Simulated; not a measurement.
# Ba2Cd2As2N2, PBE: a self-consistent calculation at fixed positions

Program: an electronic-structure code (development build), plane waves with its own PAW datasets. The cell is a known structure type with other elements put in, at an estimated volume. It was generated, and needn't be a real material.

## Input

Lengths are in Å, energies in eV and positions fractional. Keys for the starting density, mixing and convergence are left out.

```yaml
crystal:
  lattice:
    - [4.468719, 0.0, 0.0]
    - [0.0, 4.468719, 0.0]
    - [0.0, 0.0, 9.505006]
  atoms:
    - { symbol: Ba, position: [0.25, 0.25, 0.35865] }
    - { symbol: Ba, position: [0.75, 0.75, 0.64135] }
    - { symbol: Cd, position: [0.25, 0.75, 0.0] }
    - { symbol: Cd, position: [0.75, 0.25, 0.0] }
    - { symbol: As, position: [0.25, 0.25, 0.81486] }
    - { symbol: As, position: [0.75, 0.75, 0.18514] }
    - { symbol: "N", position: [0.25, 0.75, 0.5] }
    - { symbol: "N", position: [0.75, 0.25, 0.5] }
kpoints:
  mp_grid: { grid: [4, 4, 2], shift: [0.5, 0.5, 0.5] }
magnetization:
  spin_polarized: false
scf:
  occupations: { method: fermi_dirac }
  lower_state_search: "off"
hamiltonian:
  pseudopotentials: { kind: paw }
  xc: pbe
basis:
  ecutwfc: 420
```

## Result

- Free energy: -38887.1540 eV per cell, -4860.8942 eV per atom (its zero depends on the PAW datasets)
- Energy extrapolated to zero smearing: -38886.9962 eV per cell
- Valence electrons: 100
- k-points at the start of the run: 3
- Spin: not polarised

Electrons near each atom are the smooth valence density's integral over a sphere (radii in Å: Ba 1.40, Cd 1.40, As 1.40, N 1.02). The spheres may overlap, only waves up to 11 Å⁻¹ are summed, and the values aren't ionic charges.

| Atom | Electrons |
|---|---|
| Ba 1 | 7.46 |
| Ba 2 | 7.46 |
| Cd 3 | 18.71 |
| Cd 4 | 18.71 |
| As 5 | 13.87 |
| As 6 | 13.87 |
| N 7 | 4.47 |
| N 8 | 4.47 |

Long-wave Fourier components of the smooth valence density, as its integral over the cell times exp(-iG·r), in electrons:

| h k l | d, Å | Re | Im |
|---|---|---|---|
| 0 0 1 | 9.505 | 28.6 | 0.00 |
| 0 0 2 | 4.753 | 22.6 | 0.00 |
| 0 1 1 | 4.044 | 13.4 | 0.00 |
| 0 1 -1 | 4.044 | -13.4 | 0.00 |
| 1 0 1 | 4.044 | 13.4 | 0.00 |
| 1 0 -1 | 4.044 | -13.4 | 0.00 |
| 0 1 2 | 3.256 | 23.2 | 0.00 |
| 0 1 -2 | 3.256 | -23.2 | 0.00 |
| 1 0 2 | 3.256 | 23.2 | 0.00 |
| 1 0 -2 | 3.256 | -23.2 | 0.00 |
| 0 0 3 | 3.168 | 8.01 | 0.00 |
| 1 1 0 | 3.160 | 6.60 | 0.00 |
| 1 -1 0 | 3.160 | -6.60 | 0.00 |
| 1 1 1 | 2.998 | 16.5 | 0.00 |

This state isn't known to be the ground state.
